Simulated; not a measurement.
# Ca2Bi4, PBE: a self-consistent calculation at fixed positions

Program: an electronic-structure code (development build), plane waves with its own PAW datasets. The cell is strained, with displaced atoms. It was generated, and needn't be a real material.

## Input

Lengths are in Å, energies in eV and positions fractional. Keys for the starting density, mixing and convergence are left out.

```yaml
crystal:
  lattice:
    - [4.746429, 0.005049, -0.00153]
    - [2.364041, -8.640772, -0.045335]
    - [0.001502, -0.024089, -4.667466]
  atoms:
    - { symbol: Ca, position: [0.148499, 0.781892, 0.733667] }
    - { symbol: Ca, position: [0.884609, 0.160701, 0.316282] }
    - { symbol: Bi, position: [0.50347, 0.115483, 0.73119] }
    - { symbol: Bi, position: [0.411248, 0.893284, 0.264472] }
    - { symbol: Bi, position: [0.728903, 0.519378, 0.807668] }
    - { symbol: Bi, position: [0.312869, 0.455764, 0.274015] }
kpoints:
  mp_grid: { grid: [4, 2, 4], shift: [0.5, 0.5, 0.5] }
magnetization:
  spin_polarized: false
scf:
  occupations: { method: methfessel_paxton, width: 0.1314 }
  lower_state_search: "off"
hamiltonian:
  pseudopotentials: { kind: paw }
  xc: pbe
basis:
  ecutwfc: 420
```

## Result

- Free energy: -53221.2871 eV per cell, -8870.2145 eV per atom (its zero depends on the PAW datasets)
- Energy extrapolated to zero smearing: -53221.2871 eV per cell
- Valence electrons: 80
- k-points at the start of the run: 16
- Spin: not polarised

Electrons near each atom are the smooth valence density's integral over a sphere (radii in Å: Ca 1.40, Bi 1.40). The spheres may overlap, only waves up to 11 Å⁻¹ are summed, and the values aren't ionic charges.

| Atom | Electrons |
|---|---|
| Ca 1 | 8.50 |
| Ca 2 | 8.54 |
| Bi 3 | 12.91 |
| Bi 4 | 12.99 |
| Bi 5 | 12.82 |
| Bi 6 | 12.80 |

Long-wave Fourier components of the smooth valence density, as its integral over the cell times exp(-iG·r), in electrons:

| h k l | d, Å | Re | Im |
|---|---|---|---|
| 0 1 0 | 8.643 | 0.85 | -1.46 |
| 0 0 1 | 4.667 | -3.89 | -0.05 |
| 1 0 0 | 4.580 | -16.4 | -5.91 |
| 1 1 0 | 4.574 | 3.35 | -2.02 |
| 0 2 0 | 4.322 | 13.5 | -0.80 |
| 0 1 1 | 4.125 | -8.29 | 0.57 |
| 0 1 -1 | 4.089 | -2.67 | 4.98 |
| 1 -1 0 | 3.667 | -13.7 | -5.25 |
| 1 2 0 | 3.660 | 5.09 | 0.57 |
| 1 1 1 | 3.272 | -3.42 | -8.06 |
| 1 0 -1 | 3.272 | 11.8 | 3.08 |
| 1 0 1 | 3.265 | -12.5 | 3.89 |
| 1 1 -1 | 3.261 | -0.70 | 0.23 |
| 0 2 1 | 3.187 | 18.8 | -2.60 |

This state isn't known to be the ground state.
